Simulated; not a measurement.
# GdS2Rb, PBE: a self-consistent calculation at fixed positions

Program: an electronic-structure code (development build), plane waves with its own PAW datasets. The cell is strained, with displaced atoms. It was generated, and needn't be a real material.

## Input

Lengths are in Å, energies in eV and positions fractional. Keys for the starting density, mixing and convergence are left out.

```yaml
crystal:
  lattice:
    - [2.094634, 3.652417, 0.007625]
    - [-2.078888, 3.643325, 0.007619]
    - [-2.084126, 1.227753, 7.884117]
  atoms:
    - { symbol: Gd, position: [0.516761, 0.985655, 0.505404] }
    - { symbol: S, position: [0.217725, 0.532305, 0.697963] }
    - { symbol: S, position: [0.763368, 0.462753, 0.30291] }
    - { symbol: Rb, position: [0.01567, 0.004598, 0.997964] }
kpoints:
  mp_grid: { grid: [5, 5, 3], shift: [0.5, 0.0, 0.5] }
magnetization:
  spin_polarized: false
scf:
  occupations: { method: fermi_dirac }
  lower_state_search: "off"
hamiltonian:
  pseudopotentials: { kind: paw }
  xc: pbe
basis:
  ecutwfc: 420
```

## Result

- Free energy: -14403.5643 eV per cell, -3600.8911 eV per atom (its zero depends on the PAW datasets)
- Energy extrapolated to zero smearing: -14403.1401 eV per cell
- Valence electrons: 39
- k-points at the start of the run: 38
- Spin: not polarised

Electrons near each atom are the smooth valence density's integral over a sphere (radii in Å: Gd 1.40, S 1.32, Rb 1.40). The spheres may overlap, only waves up to 11 Å⁻¹ are summed, and the values aren't ionic charges.

| Atom | Electrons |
|---|---|
| Gd 1 | 15.71 |
| S 2 | 5.31 |
| S 3 | 5.28 |
| Rb 4 | 7.47 |

Long-wave Fourier components of the smooth valence density, as its integral over the cell times exp(-iG·r), in electrons:

| h k l | d, Å | Re | Im |
|---|---|---|---|
| 0 0 1 | 7.881 | -12.0 | 0.65 |
| 0 0 2 | 3.941 | 12.0 | -0.69 |
| 1 1 0 | 3.603 | -6.37 | -0.42 |
| 1 0 0 | 3.588 | -5.78 | 0.81 |
| 0 1 1 | 3.575 | -6.02 | -0.75 |
| 1 1 1 | 3.490 | 10.2 | -1.63 |
| 1 0 -1 | 3.468 | 10.0 | -1.81 |
| 0 1 0 | 3.456 | 10.0 | 0.81 |
| 1 1 -1 | 3.099 | 20.3 | 0.00 |
| 1 0 1 | 3.096 | 20.0 | -1.57 |
| 0 1 2 | 3.087 | 20.2 | 0.28 |
| 1 1 2 | 2.894 | -3.44 | 0.64 |
| 1 0 -2 | 2.876 | -3.78 | 0.07 |
| 0 1 -1 | 2.869 | -3.55 | -1.37 |

This state isn't known to be the ground state.
